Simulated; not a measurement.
# HoCe3As4, a composed functional: a self-consistent calculation at fixed positions

Program: an electronic-structure code (development build), plane waves with its own PAW datasets. The cell is a crystal's, with a point defect. It was generated, and needn't be a real material.

## Input

Lengths are in Å, energies in eV and positions fractional. Keys for the starting density, mixing and convergence are left out.

```yaml
crystal:
  lattice:
    - [-3.03199, 6.029057, 2.960082]
    - [2.989092, -3.042074, 5.932358]
    - [2.967528, 2.98994, -0.015285]
  atoms:
    - { symbol: Ho, position: [0.991133, 0.999126, 0.984383] }
    - { symbol: Ce, position: [0.995391, 0.499712, 0.494062] }
    - { symbol: Ce, position: [0.503648, 0.767227, 0.729255] }
    - { symbol: Ce, position: [0.504136, 0.24046, 0.257467] }
    - { symbol: As, position: [0.249575, 0.37683, 0.864632] }
    - { symbol: As, position: [0.23589, 0.869242, 0.400438] }
    - { symbol: As, position: [0.74654, 0.125163, 0.621554] }
    - { symbol: As, position: [0.740549, 0.629131, 0.143092] }
kpoints:
  mp_grid: { grid: [3, 3, 5], shift: [0.0, 0.5, 0.5] }
magnetization:
  spin_polarized: false
scf:
  occupations: { method: fermi_dirac }
  lower_state_search: standard
hamiltonian:
  pseudopotentials: { kind: paw }
  xc: { exchange: r2scan, correlation: pbe }
basis:
  ecutwfc: 500
```

## Result

- Free energy: -50562.5567 eV per cell, -6320.3196 eV per atom (its zero depends on the PAW datasets)
- Energy extrapolated to zero smearing: -50562.0895 eV per cell
- Valence electrons: 117
- k-points at the start of the run: 23
- Spin: not polarised

Electrons near each atom are the smooth valence density's integral over a sphere (radii in Å: Ho 1.40, Ce 1.40, As 1.40). The spheres may overlap, only waves up to 11 Å⁻¹ are summed, and the values aren't ionic charges.

| Atom | Electrons |
|---|---|
| Ho 1 | 18.81 |
| Ce 2 | 9.23 |
| Ce 3 | 9.25 |
| Ce 4 | 9.24 |
| As 5 | 14.24 |
| As 6 | 14.30 |
| As 7 | 14.36 |
| As 8 | 14.29 |

Long-wave Fourier components of the smooth valence density, as its integral over the cell times exp(-iG·r), in electrons:

| h k l | d, Å | Re | Im |
|---|---|---|---|
| 0 1 0 | 7.176 | 10.6 | 0.76 |
| 1 0 0 | 6.928 | 9.29 | 1.82 |
| 1 -1 0 | 5.530 | 8.65 | 0.94 |
| 1 1 0 | 4.573 | 9.21 | 2.01 |
| 1 0 1 | 4.032 | 12.3 | 2.37 |
| 0 0 1 | 4.028 | 4.94 | 2.17 |
| 1 -1 1 | 3.615 | 9.73 | 2.05 |
| 0 2 0 | 3.588 | 8.21 | 0.73 |
| 0 1 1 | 3.583 | 9.68 | 1.58 |
| 2 0 0 | 3.464 | -12.7 | -2.42 |
| 1 -2 0 | 3.463 | -12.9 | -0.90 |
| 0 1 -1 | 3.447 | -12.8 | -4.34 |
| 1 1 1 | 3.423 | -13.0 | 2.82 |
| 2 -1 0 | 3.378 | 8.30 | 0.87 |

This state isn't known to be the ground state.
